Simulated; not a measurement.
# Mo2Ni8, PBE: a self-consistent calculation at fixed positions

Program: an electronic-structure code (development build), plane waves with its own PAW datasets. The cell matches entry 1523776 of the Crystallography Open Database, at 1.048 times its volume per atom.

## Input

Lengths are in Å, energies in eV and positions fractional. Keys for the starting density, mixing and convergence are left out.

```yaml
crystal:
  lattice:
    - [0.0, 0.0, 3.62029613]
    - [5.81035182, 0.0, 0.0]
    - [0.0, 5.81035182, 0.0]
  atoms:
    - { symbol: Mo, position: [0.0, 0.0, 0.0], spin: 2.0 }
    - { symbol: Mo, position: [0.5, 0.5, 0.5], spin: 2.0 }
    - { symbol: Ni, position: [0.0, 0.2, 0.4], spin: 2.0 }
    - { symbol: Ni, position: [0.5, 0.7, 0.9], spin: 2.0 }
    - { symbol: Ni, position: [0.0, 0.6, 0.2], spin: 2.0 }
    - { symbol: Ni, position: [0.5, 0.1, 0.7], spin: 2.0 }
    - { symbol: Ni, position: [0.0, 0.8, 0.6], spin: 2.0 }
    - { symbol: Ni, position: [0.5, 0.3, 0.1], spin: 2.0 }
    - { symbol: Ni, position: [0.0, 0.4, 0.8], spin: 2.0 }
    - { symbol: Ni, position: [0.5, 0.9, 0.3], spin: 2.0 }
kpoints:
  mp_grid: { grid: [5, 3, 3], shift: [0.0, 0.0, 0.0] }
magnetization:
  spin_polarized: true
scf:
  occupations: { method: fermi_dirac, width: 0.0328 }
hamiltonian:
  pseudopotentials: { kind: paw }
  xc: pbe
basis:
  ecutwfc: 420
```

## Result

- Free energy: -56630.5824 eV per cell, -5663.0582 eV per atom (its zero depends on the PAW datasets)
- Energy extrapolated to zero smearing: -56630.5577 eV per cell
- Valence electrons: 172
- k-points at the start of the run: 9
- Spin: collinear, with every site's spin moment under 0.01 μB

Electrons near each atom are the smooth valence density's integral over a sphere (radii in Å: Mo 1.40, Ni 1.38). The spheres may overlap, only waves up to 11 Å⁻¹ are summed, and the values aren't ionic charges.

| Atom | Electrons |
|---|---|
| Mo 1 | 12.81 |
| Mo 2 | 12.81 |
| Ni 3 | 17.91 |
| Ni 4 | 17.91 |
| Ni 5 | 17.91 |
| Ni 6 | 17.91 |
| Ni 7 | 17.91 |
| Ni 8 | 17.91 |
| Ni 9 | 17.91 |
| Ni 10 | 17.91 |

Long-wave Fourier components of the smooth valence density, as its integral over the cell times exp(-iG·r), in electrons:

| h k l | d, Å | Re | Im |
|---|---|---|---|
| 0 1 1 | 4.109 | -10.8 | 0.00 |
| 0 1 -1 | 4.109 | -10.8 | 0.00 |
| 1 0 1 | 3.073 | -11.9 | 0.00 |
| 1 0 -1 | 3.073 | -11.9 | 0.00 |
| 1 1 0 | 3.073 | -11.9 | 0.00 |
| 1 -1 0 | 3.073 | -11.9 | 0.00 |
| 0 0 2 | 2.905 | -12.1 | 0.00 |
| 0 2 0 | 2.905 | -12.1 | 0.00 |
| 1 1 2 | 2.111 | 96.6 | 0.00 |
| 1 1 -2 | 2.111 | -12.3 | 0.00 |
| 1 2 1 | 2.111 | -12.3 | 0.00 |
| 1 2 -1 | 2.111 | 96.6 | 0.00 |
| 1 -2 1 | 2.111 | 96.6 | 0.00 |
| 1 -2 -1 | 2.111 | -12.3 | 0.00 |

This state isn't known to be the ground state.
